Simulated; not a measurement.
# Ge4Ca2Be4, r2SCAN: a self-consistent calculation at fixed positions

Program: an electronic-structure code (development build), plane waves with its own PAW datasets. The cell is strained, with displaced atoms. It was generated, and needn't be a real material.

## Input

Lengths are in Å, energies in eV and positions fractional. Keys for the starting density, mixing and convergence are left out.

```yaml
crystal:
  lattice:
    - [3.994906, 0.122759, -0.103111]
    - [0.122759, 3.969313, 0.130342]
    - [-0.254442, 0.32164, 10.341809]
  atoms:
    - { symbol: Ge, position: [0.225339, 0.252503, 0.365128] }
    - { symbol: Ge, position: [0.753922, 0.769277, 0.632813] }
    - { symbol: Ca, position: [0.28149, 0.273297, 0.75034] }
    - { symbol: Ca, position: [0.760577, 0.741086, 0.245743] }
    - { symbol: Be, position: [0.257051, 0.275004, 0.10003] }
    - { symbol: Be, position: [0.78309, 0.75205, 0.897187] }
    - { symbol: Ge, position: [0.741056, 0.249888, 0.010794] }
    - { symbol: Ge, position: [0.247889, 0.766193, 0.012282] }
    - { symbol: Be, position: [0.715835, 0.240721, 0.490553] }
    - { symbol: Be, position: [0.239748, 0.759212, 0.508007] }
kpoints:
  mp_grid: { grid: [5, 5, 2], shift: [0.5, 0.0, 0.0] }
magnetization:
  spin_polarized: false
scf:
  occupations: { method: fermi_dirac }
  lower_state_search: "off"
hamiltonian:
  pseudopotentials: { kind: paw }
  xc: r2scan
basis:
  ecutwfc: 500
```

## Result

- Free energy: -21229.7370 eV per cell, -2122.9737 eV per atom (its zero depends on the PAW datasets)
- Energy extrapolated to zero smearing: -21229.7088 eV per cell
- Valence electrons: 84
- k-points at the start of the run: 26
- Spin: not polarised

Electrons near each atom are the smooth valence density's integral over a sphere (radii in Å: Ge 1.40, Ca 1.40, Be 1.31). The spheres may overlap, only waves up to 11 Å⁻¹ are summed, and the values aren't ionic charges.

| Atom | Electrons |
|---|---|
| Ge 1 | 13.12 |
| Ge 2 | 13.12 |
| Ca 3 | 8.45 |
| Ca 4 | 8.52 |
| Be 5 | 2.32 |
| Be 6 | 2.05 |
| Ge 7 | 13.30 |
| Ge 8 | 13.32 |
| Be 9 | 1.81 |
| Be 10 | 1.79 |

Long-wave Fourier components of the smooth valence density, as its integral over the cell times exp(-iG·r), in electrons:

| h k l | d, Å | Re | Im |
|---|---|---|---|
| 0 0 1 | 10.315 | 8.43 | -2.07 |
| 0 0 2 | 5.157 | 8.97 | -3.90 |
| 1 0 0 | 3.985 | 0.65 | 0.18 |
| 0 1 0 | 3.957 | 0.86 | -0.08 |
| 1 0 -1 | 3.786 | 2.77 | 2.60 |
| 0 1 1 | 3.779 | -4.18 | 0.57 |
| 1 0 1 | 3.652 | -5.75 | -2.65 |
| 0 1 -1 | 3.615 | 4.36 | -0.49 |
| 0 0 3 | 3.438 | 34.9 | -4.22 |
| 0 1 2 | 3.245 | 21.7 | -1.30 |
| 1 0 -2 | 3.238 | -18.7 | -1.42 |
| 1 0 2 | 3.075 | 18.3 | 1.55 |
| 0 1 -2 | 3.044 | -16.8 | 1.47 |
| 1 1 0 | 2.902 | -10.4 | 2.07 |

This state isn't known to be the ground state.
